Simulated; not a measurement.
# O7Fe2P2, r2SCAN: a self-consistent calculation at fixed positions

Program: an electronic-structure code (development build), plane waves with its own PAW datasets. The cell is a known structure type with other elements put in, at an estimated volume. It was generated, and needn't be a real material.

## Input

Lengths are in Å, energies in eV and positions fractional. Keys for the starting density, mixing and convergence are left out.

```yaml
crystal:
  lattice:
    - [3.28000518, 4.24471235, 0.0]
    - [3.28000518, -4.24471235, 0.0]
    - [0.98450641, 0.0, -4.38285806]
  atoms:
    - { symbol: O, position: [0.0, 0.0, 0.0] }
    - { symbol: O, position: [0.388, 0.078, 0.292] }
    - { symbol: O, position: [0.922, 0.612, 0.708] }
    - { symbol: O, position: [0.612, 0.922, 0.708] }
    - { symbol: O, position: [0.078, 0.388, 0.292] }
    - { symbol: Fe, position: [0.307, 0.693, 0.5] }
    - { symbol: Fe, position: [0.693, 0.307, 0.5] }
    - { symbol: P, position: [0.21, 0.21, 0.108] }
    - { symbol: P, position: [0.79, 0.79, 0.892] }
    - { symbol: O, position: [0.392, 0.392, 0.767] }
    - { symbol: O, position: [0.608, 0.608, 0.233] }
kpoints:
  mp_grid: { grid: [4, 4, 4], shift: [0.0, 0.0, 0.5] }
magnetization:
  spin_polarized: false
scf:
  occupations: { method: fermi_dirac }
  lower_state_search: "off"
hamiltonian:
  pseudopotentials: { kind: paw }
  xc: r2scan
basis:
  ecutwfc: 500
```

## Result

- Free energy: -14469.0441 eV per cell, -1315.3676 eV per atom (its zero depends on the PAW datasets)
- Energy extrapolated to zero smearing: -14469.0426 eV per cell
- Valence electrons: 84
- k-points at the start of the run: 20
- Spin: not polarised

Electrons near each atom are the smooth valence density's integral over a sphere (radii in Å: O 0.95, Fe 1.40, P 1.39). The spheres may overlap, only waves up to 11 Å⁻¹ are summed, and the values aren't ionic charges.

| Atom | Electrons |
|---|---|
| O 1 | 6.11 |
| O 2 | 5.86 |
| O 3 | 5.86 |
| O 4 | 5.86 |
| O 5 | 5.86 |
| Fe 6 | 15.56 |
| Fe 7 | 15.56 |
| P 8 | 8.36 |
| P 9 | 8.36 |
| O 10 | 5.77 |
| O 11 | 5.77 |

Long-wave Fourier components of the smooth valence density, as the integral over the cell of the density times exp(-iG·r), in electrons:

| h k l | d, Å | Re | Im |
|---|---|---|---|
| 0 1 0 | 5.111 | -10.1 | 0.00 |
| 1 0 0 | 5.111 | -10.1 | 0.00 |
| 0 0 1 | 4.383 | -21.5 | 0.00 |
| 1 -1 0 | 4.245 | -6.73 | 0.00 |
| 0 1 1 | 3.658 | 6.22 | 0.00 |
| 1 0 1 | 3.658 | 6.22 | 0.00 |
| 1 1 0 | 3.200 | 8.87 | 0.00 |
| 0 1 -1 | 3.072 | 18.0 | 0.00 |
| 1 0 -1 | 3.072 | 18.0 | 0.00 |
| 1 -1 1 | 3.049 | 26.7 | 0.00 |
| 1 -1 -1 | 3.049 | 26.7 | 0.00 |
| 1 1 1 | 2.906 | -28.1 | 0.00 |
| 1 -2 0 | 2.588 | 14.9 | 0.00 |
| 2 -1 0 | 2.588 | 14.9 | 0.00 |

This state isn't known to be the ground state. Spin polarisation was switched off, and a magnetic state may lie much lower.
